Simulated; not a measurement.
# Sn2Li2Pd2Hf4C4, r2SCAN: a self-consistent calculation at fixed positions

Program: an electronic-structure code (development build), plane waves with its own PAW datasets. The cell is a stack of two films. It was generated, and needn't be a real material.

## Input

Lengths are in Å, energies in eV and positions fractional. Keys for the starting density, mixing and convergence are left out.

```yaml
crystal:
  lattice:
    - [3.730277, 0.017442, 0.060596]
    - [1.880244, 3.197656, 0.053394]
    - [0.289118, 0.127246, 17.563488]
  atoms:
    - { symbol: Sn, position: [0.883887, 0.340208, 0.194438] }
    - { symbol: Sn, position: [0.192994, 0.709008, 0.442935] }
    - { symbol: Li, position: [0.212109, 0.67923, 0.069679] }
    - { symbol: Li, position: [0.561307, 0.984128, 0.311483] }
    - { symbol: Pd, position: [0.52277, 0.054783, 0.130624] }
    - { symbol: Pd, position: [0.917037, 0.337156, 0.385539] }
    - { symbol: Hf, position: [0.042126, 0.021934, 0.56913] }
    - { symbol: Hf, position: [0.403607, 0.357029, 0.672612] }
    - { symbol: Hf, position: [0.800288, 0.679408, 0.792242] }
    - { symbol: Hf, position: [0.125856, 0.97872, 0.891814] }
    - { symbol: C, position: [0.801685, 0.668621, 0.637488] }
    - { symbol: C, position: [0.168514, 0.947517, 0.733208] }
    - { symbol: C, position: [0.480065, 0.312457, 0.843272] }
    - { symbol: C, position: [0.771203, 0.691552, 0.946509] }
kpoints:
  mp_grid: { grid: [6, 6, 1], shift: [0.0, 0.0, 0.5] }
magnetization:
  spin_polarized: false
scf:
  occupations: { method: fermi_dirac }
  lower_state_search: "off"
hamiltonian:
  pseudopotentials: { kind: paw }
  xc: r2scan
basis:
  ecutwfc: 500
```

## Result

- Free energy: -90392.0055 eV per cell, -6456.5718 eV per atom (its zero depends on the PAW datasets)
- Energy extrapolated to zero smearing: -90391.9252 eV per cell
- Valence electrons: 190
- k-points at the start of the run: 20
- Spin: not polarised

Electrons near each atom are the smooth valence density's integral over a sphere (radii in Å: Sn 1.40, Li 1.40, Pd 1.40, Hf 1.40, C 1.06). The spheres may overlap, only waves up to 11 Å⁻¹ are summed, and the values aren't ionic charges.

| Atom | Electrons |
|---|---|
| Sn 1 | 12.63 |
| Sn 2 | 13.01 |
| Li 3 | 3.03 |
| Li 4 | 2.96 |
| Pd 5 | 17.77 |
| Pd 6 | 17.87 |
| Hf 7 | 24.31 |
| Hf 8 | 24.71 |
| Hf 9 | 24.53 |
| Hf 10 | 24.38 |
| C 11 | 3.98 |
| C 12 | 3.86 |
| C 13 | 3.91 |
| C 14 | 3.51 |

Long-wave Fourier components of the smooth valence density, as its integral over the cell times exp(-iG·r), in electrons:

| h k l | d, Å | Re | Im |
|---|---|---|---|
| 0 0 1 | 17.555 | -13.5 | 39.4 |
| 0 0 2 | 8.778 | -16.1 | -1.39 |
| 0 0 3 | 5.852 | -24.0 | -3.01 |
| 0 0 4 | 4.389 | -47.4 | 14.4 |
| 0 0 5 | 3.511 | 10.7 | 8.99 |
| 1 1 0 | 3.232 | 8.81 | -10.9 |
| 1 0 0 | 3.206 | 27.5 | -4.02 |
| 1 1 1 | 3.199 | -33.9 | 1.44 |
| 0 1 0 | 3.189 | 15.4 | -6.40 |
| 1 0 1 | 3.166 | -4.98 | 12.3 |
| 1 1 -1 | 3.158 | -8.09 | -8.34 |
| 0 1 1 | 3.145 | -6.18 | 11.7 |
| 1 0 -1 | 3.143 | -25.0 | 4.85 |
| 0 1 -1 | 3.129 | 29.4 | 9.45 |

This state isn't known to be the ground state.
